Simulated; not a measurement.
# Au2Cl6Cs2, PBE: a self-consistent calculation at fixed positions

Program: an electronic-structure code (development build), plane waves with its own PAW datasets. The cell is strained, with displaced atoms. It was generated, and needn't be a real material.

## Input

Lengths are in Å, energies in eV and positions fractional. Keys for the starting density, mixing and convergence are left out.

```yaml
crystal:
  lattice:
    - [0.038375, 7.335647, 0.046615]
    - [7.591915, 0.038375, -0.094611]
    - [3.883941, 3.653114, -5.040171]
  atoms:
    - { symbol: Au, position: [0.5047, 0.511197, 0.978847] }
    - { symbol: Cl, position: [0.218356, 0.220685, 0.554244] }
    - { symbol: Cl, position: [0.77485, 0.785759, 0.449441] }
    - { symbol: Cs, position: [0.736076, 0.255939, 0.504743] }
    - { symbol: Cs, position: [0.259073, 0.753094, 0.487334] }
    - { symbol: Cl, position: [0.284467, 0.280789, 0.994887] }
    - { symbol: Cl, position: [0.273305, 0.718766, 0.005797] }
    - { symbol: Cl, position: [0.718278, 0.724723, 0.002766] }
    - { symbol: Cl, position: [0.717995, 0.282733, 0.99344] }
    - { symbol: Au, position: [0.008708, 0.997315, 0.989408] }
kpoints:
  mp_grid: { grid: [3, 3, 4], shift: [0.5, 0.5, 0.5] }
magnetization:
  spin_polarized: false
scf:
  occupations: { method: fermi_dirac }
  lower_state_search: "off"
hamiltonian:
  pseudopotentials: { kind: paw }
  xc: pbe
basis:
  ecutwfc: 420
```

## Result

- Free energy: -44127.1186 eV per cell, -4412.7119 eV per atom (its zero depends on the PAW datasets)
- Energy extrapolated to zero smearing: -44127.1168 eV per cell
- Valence electrons: 98
- k-points at the start of the run: 18
- Spin: not polarised

Electrons near each atom are the smooth valence density's integral over a sphere (radii in Å: Au 1.40, Cl 1.28, Cs 1.40). The spheres may overlap, only waves up to 11 Å⁻¹ are summed, and the values aren't ionic charges.

| Atom | Electrons |
|---|---|
| Au 1 | 18.00 |
| Cl 2 | 6.37 |
| Cl 3 | 6.30 |
| Cs 4 | 6.69 |
| Cs 5 | 6.68 |
| Cl 6 | 6.25 |
| Cl 7 | 6.26 |
| Cl 8 | 6.21 |
| Cl 9 | 6.25 |
| Au 10 | 17.94 |

Long-wave Fourier components of the smooth valence density, as the integral over the cell of the density times exp(-iG·r), in electrons:

| h k l | d, Å | Re | Im |
|---|---|---|---|
| 0 1 1 | 6.130 | -1.34 | 0.33 |
| 0 1 0 | 5.977 | -2.02 | 1.43 |
| 1 0 0 | 5.958 | -3.26 | -0.41 |
| 1 0 1 | 5.883 | -2.44 | -1.52 |
| 1 1 1 | 5.302 | 31.8 | 1.20 |
| 1 -1 0 | 5.247 | 31.8 | -0.79 |
| 0 0 1 | 5.015 | 31.0 | 3.05 |
| 0 2 1 | 3.795 | 28.0 | 0.82 |
| 1 -1 -1 | 3.676 | 27.1 | -3.64 |
| 2 0 1 | 3.667 | 27.7 | 0.75 |
| 1 1 2 | 3.659 | 26.9 | 4.33 |
| 1 1 0 | 3.627 | 27.4 | -1.55 |
| 1 -1 1 | 3.576 | 26.9 | 2.39 |
| 1 2 2 | 3.224 | 2.87 | 0.03 |

This state isn't known to be the ground state.
